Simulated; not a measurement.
# Y2Nb2Al2, PBE with spin-orbit coupling: a self-consistent calculation at fixed positions

Program: an electronic-structure code (development build), plane waves with its own PAW datasets. The cell is a known structure type with other elements put in, at an estimated volume. It was generated, and needn't be a real material.

## Input

Lengths are in Å, energies in eV and positions fractional. Keys for the starting density, mixing and convergence are left out.

```yaml
crystal:
  lattice:
    - [3.96768439, 0.0, 0.0]
    - [1.98384269, -5.11339963, 0.0]
    - [0.0, 0.0, -5.64687773]
  atoms:
    - { symbol: "Y", position: [0.3099, 0.3802, 0.75] }
    - { symbol: "Y", position: [0.6901, 0.6198, 0.25] }
    - { symbol: Nb, position: [0.6058, 0.7884, 0.75], spin: 1, spin_axis: [0.0, 0.0, -1.0] }
    - { symbol: Nb, position: [0.3942, 0.2116, 0.25], spin: 1, spin_axis: [0.0, 0.0, -1.0] }
    - { symbol: Al, position: [0.0, 0.0, 0.0] }
    - { symbol: Al, position: [0.0, 0.0, 0.5] }
kpoints:
  mp_grid: { grid: [5, 4, 3], shift: [0.0, 0.0, 0.0] }
magnetization:
  noncollinear: true
  spin_orbit: true
scf:
  occupations: { method: fermi_dirac }
hamiltonian:
  pseudopotentials: { kind: paw_fr }
  xc: pbe
basis:
  ecutwfc: 420
```

## Result

- Free energy: -17879.2274 eV per cell, -2979.8712 eV per atom (its zero depends on the PAW datasets)
- Energy extrapolated to zero smearing: -17879.1414 eV per cell
- Valence electrons: 54
- k-points at the start of the run: 22
- Spin: spinor wavefunctions, with every site's spin moment under 0.01 μB

Electrons near each atom are the smooth valence density's integral over a sphere (radii in Å: Y 1.40, Nb 1.40, Al 1.40). The spheres may overlap, only waves up to 11 Å⁻¹ are summed, and the values aren't ionic charges.

| Atom | Electrons |
|---|---|
| Y 1 | 9.18 |
| Y 2 | 9.18 |
| Nb 3 | 11.61 |
| Nb 4 | 11.61 |
| Al 5 | 2.43 |
| Al 6 | 2.43 |

Long-wave Fourier components of the smooth valence density, as its integral over the cell times exp(-iG·r), in electrons:

| h k l | d, Å | Re | Im |
|---|---|---|---|
| 0 1 0 | 5.113 | -3.49 | 0.00 |
| 0 1 1 | 3.790 | -7.39 | 0.00 |
| 0 1 -1 | 3.790 | 7.39 | 0.00 |
| 1 0 0 | 3.699 | -15.9 | 0.00 |
| 1 1 0 | 3.699 | -15.9 | 0.00 |
| 1 0 1 | 3.094 | 1.54 | 0.00 |
| 1 0 -1 | 3.094 | -1.54 | 0.00 |
| 1 1 1 | 3.094 | -1.54 | 0.00 |
| 1 1 -1 | 3.094 | 1.54 | 0.00 |
| 0 0 2 | 2.823 | -21.6 | 0.00 |
| 1 2 0 | 2.586 | 12.8 | 0.00 |
| 1 -1 0 | 2.586 | 12.8 | 0.00 |
| 0 2 0 | 2.557 | -8.79 | 0.00 |
| 0 1 2 | 2.472 | 3.61 | 0.00 |

This state isn't known to be the ground state.
